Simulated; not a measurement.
# Pd3In, a composed functional: a self-consistent calculation at fixed positions

Program: an electronic-structure code (development build), plane waves with its own PAW datasets. The cell is a known structure type with other elements put in, then strained and with its atoms displaced. It was generated, and needn't be a real material.

## Input

Lengths are in Å, energies in eV and positions fractional. Keys for the starting density, mixing and convergence are left out.

```yaml
crystal:
  lattice:
    - [4.099645, -0.001643, -0.004446]
    - [-0.001643, 4.102444, 0.000648]
    - [-0.004446, 0.000648, 4.104349]
  atoms:
    - { symbol: Pd, position: [0.088363, 0.437037, 0.513466] }
    - { symbol: Pd, position: [0.567324, 0.022979, 0.526061] }
    - { symbol: Pd, position: [0.430578, 0.495708, 0.993798] }
    - { symbol: In, position: [0.94954, 0.019645, 0.051879] }
kpoints:
  mp_grid: { grid: [5, 5, 5], shift: [0.0, 0.5, 0.5] }
magnetization:
  spin_polarized: false
scf:
  occupations: { method: fermi_dirac, width: 0.0109 }
  lower_state_search: "off"
hamiltonian:
  pseudopotentials: { kind: paw }
  xc: { exchange: { slater: 0.83, rpbe: 0.17 }, correlation: pbe }
basis:
  ecutwfc: 420
```

## Result

- Free energy: -25911.1131 eV per cell, -6477.7783 eV per atom (its zero depends on the PAW datasets)
- Energy extrapolated to zero smearing: -25911.1124 eV per cell
- Valence electrons: 67
- k-points at the start of the run: 63
- Spin: not polarised

Electrons near each atom are the smooth valence density's integral over a sphere (radii in Å: Pd 1.40, In 1.40). The spheres may overlap, only waves up to 11 Å⁻¹ are summed, and the values aren't ionic charges.

| Atom | Electrons |
|---|---|
| Pd 1 | 17.39 |
| Pd 2 | 17.32 |
| Pd 3 | 17.33 |
| In 4 | 11.61 |

Long-wave Fourier components of the smooth valence density, as its integral over the cell times exp(-iG·r), in electrons:

| h k l | d, Å | Re | Im |
|---|---|---|---|
| 0 0 1 | 4.104 | -4.99 | 1.01 |
| 0 1 0 | 4.102 | -3.81 | -9.02 |
| 1 0 0 | 4.100 | -4.72 | -4.63 |
| 1 0 -1 | 2.904 | -3.73 | 2.19 |
| 0 1 1 | 2.902 | -4.73 | 2.97 |
| 0 1 -1 | 2.901 | -5.43 | 6.60 |
| 1 -1 0 | 2.901 | -0.44 | 19.9 |
| 1 1 0 | 2.899 | -3.41 | 14.3 |
| 1 0 1 | 2.897 | -2.41 | -4.78 |
| 1 -1 -1 | 2.371 | 27.9 | -0.66 |
| 1 1 -1 | 2.369 | 31.1 | 2.42 |
| 1 -1 1 | 2.367 | 27.1 | -7.18 |
| 1 1 1 | 2.366 | 29.6 | -4.69 |
| 0 0 2 | 2.052 | 26.3 | -6.10 |

This state isn't known to be the ground state.
